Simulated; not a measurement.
# H20W9Sr6Cu3, PBEsol: a self-consistent calculation at fixed positions

Program: an electronic-structure code (development build), plane waves with its own PAW datasets. The cell is a stack of two films. It was generated, and needn't be a real material.

## Input

Lengths are in Å, energies in eV and positions fractional. Keys for the starting density, mixing and convergence are left out.

```yaml
crystal:
  lattice:
    - [7.433267, 0.041795, 0.016922]
    - [1.010299, 3.683175, 0.002197]
    - [0.063033, -0.000412, 27.667475]
  atoms:
    - { symbol: H, position: [0.492555, 0.712492, 0.032058] }
    - { symbol: H, position: [0.270835, 0.318291, 0.132129] }
    - { symbol: H, position: [0.055467, 0.897359, 0.239261] }
    - { symbol: H, position: [0.844192, 0.498301, 0.349605] }
    - { symbol: H, position: [0.616817, 0.151535, 0.44901] }
    - { symbol: H, position: [0.970399, 0.970287, 0.046676] }
    - { symbol: H, position: [0.745078, 0.552061, 0.151207] }
    - { symbol: H, position: [0.516213, 0.16908, 0.256659] }
    - { symbol: H, position: [0.317136, 0.769574, 0.363934] }
    - { symbol: H, position: [0.067658, 0.414787, 0.470625] }
    - { symbol: H, position: [0.72766, 0.566869, 0.054781] }
    - { symbol: H, position: [0.466153, 0.211861, 0.161881] }
    - { symbol: H, position: [0.269938, 0.809614, 0.26338] }
    - { symbol: H, position: [0.045932, 0.390735, 0.372776] }
    - { symbol: H, position: [0.806013, 0.998013, 0.478462] }
    - { symbol: H, position: [0.165983, 0.826422, 0.080227] }
    - { symbol: H, position: [0.927053, 0.437362, 0.17824] }
    - { symbol: H, position: [0.709513, 0.077138, 0.28191] }
    - { symbol: H, position: [0.496748, 0.677458, 0.393521] }
    - { symbol: H, position: [0.272097, 0.298581, 0.496892] }
    - { symbol: W, position: [0.67846, 0.362486, 0.673529] }
    - { symbol: W, position: [0.502628, 0.444556, 0.824235] }
    - { symbol: W, position: [0.350682, 0.538978, 0.971596] }
    - { symbol: Sr, position: [0.397642, 0.009436, 0.656994] }
    - { symbol: Sr, position: [0.23089, 0.111263, 0.804149] }
    - { symbol: Sr, position: [0.071311, 0.169939, 0.953389] }
    - { symbol: Sr, position: [0.133872, 0.641524, 0.548186] }
    - { symbol: Sr, position: [0.948617, 0.735982, 0.697859] }
    - { symbol: Sr, position: [0.781924, 0.810808, 0.850333] }
    - { symbol: Cu, position: [0.756184, 0.307543, 0.599821] }
    - { symbol: Cu, position: [0.594872, 0.406517, 0.751984] }
    - { symbol: Cu, position: [0.418335, 0.47379, 0.900121] }
    - { symbol: W, position: [0.056761, 0.193247, 0.622439] }
    - { symbol: W, position: [0.888768, 0.27042, 0.774929] }
    - { symbol: W, position: [0.693229, 0.384797, 0.918027] }
    - { symbol: W, position: [0.462282, 0.490376, 0.57685] }
    - { symbol: W, position: [0.31926, 0.563352, 0.728755] }
    - { symbol: W, position: [0.137469, 0.649593, 0.87453] }
kpoints:
  mp_grid: { grid: [3, 5, 1], shift: [0.5, 0.0, 0.0] }
magnetization:
  spin_polarized: false
scf:
  occupations: { method: fermi_dirac }
  lower_state_search: "off"
hamiltonian:
  pseudopotentials: { kind: paw }
  xc: pbesol
basis:
  ecutwfc: 420
```

## Result

- Free energy: -133257.3348 eV per cell, -3506.7720 eV per atom (its zero depends on the PAW datasets)
- Energy extrapolated to zero smearing: -133256.9034 eV per cell
- Valence electrons: 263
- k-points at the start of the run: 8
- Spin: not polarised

Electrons near each atom are the smooth valence density's integral over a sphere (radii in Å: H 0.66, W 1.40, Sr 1.40, Cu 1.40). The spheres may overlap, only waves up to 11 Å⁻¹ are summed, and the values aren't ionic charges.

| Atom | Electrons |
|---|---|
| H 1 | 0.49 |
| H 2 | 0.42 |
| H 3 | 0.41 |
| H 4 | 0.42 |
| H 5 | 0.42 |
| H 6 | 0.44 |
| H 7 | 0.43 |
| H 8 | 0.42 |
| H 9 | 0.42 |
| H 10 | 0.48 |
| H 11 | 0.42 |
| H 12 | 0.41 |
| H 13 | 0.41 |
| H 14 | 0.42 |
| H 15 | 0.43 |
| H 16 | 0.41 |
| H 17 | 0.43 |
| H 18 | 0.42 |
| H 19 | 0.43 |
| H 20 | 0.53 |
| W 21 | 12.83 |
| W 22 | 12.96 |
| W 23 | 12.57 |
| Sr 24 | 8.68 |
| Sr 25 | 8.75 |
| Sr 26 | 8.41 |
| Sr 27 | 8.49 |
| Sr 28 | 8.59 |
| Sr 29 | 8.70 |
| Cu 30 | 19.61 |
| Cu 31 | 20.41 |
| Cu 32 | 20.88 |
| W 33 | 12.54 |
| W 34 | 12.56 |
| W 35 | 12.67 |
| W 36 | 12.40 |
| W 37 | 12.75 |
| W 38 | 12.70 |

Long-wave Fourier components of the smooth valence density, as its integral over the cell times exp(-iG·r), in electrons:

| h k l | d, Å | Re | Im |
|---|---|---|---|
| 0 0 1 | 27.667 | 13.2 | 157 |
| 0 0 2 | 13.834 | -26.0 | 6.04 |
| 0 0 3 | 9.222 | 6.92 | 44.8 |
| 1 0 0 | 7.157 | -30.1 | -0.01 |
| 1 0 1 | 6.937 | -22.4 | -39.9 |
| 1 0 -1 | 6.922 | -3.80 | 4.62 |
| 0 0 4 | 6.917 | -25.5 | 5.21 |
| 1 0 2 | 6.368 | 25.0 | -31.9 |
| 1 0 -2 | 6.346 | -10.3 | -6.33 |
| 1 0 3 | 5.666 | 10.4 | 3.56 |
| 1 0 -3 | 5.642 | -6.99 | 6.68 |
| 0 0 5 | 5.534 | 6.92 | 20.9 |
| 1 0 4 | 4.985 | 2.58 | -14.6 |
| 1 0 -4 | 4.963 | -7.87 | -2.15 |

This state isn't known to be the ground state.
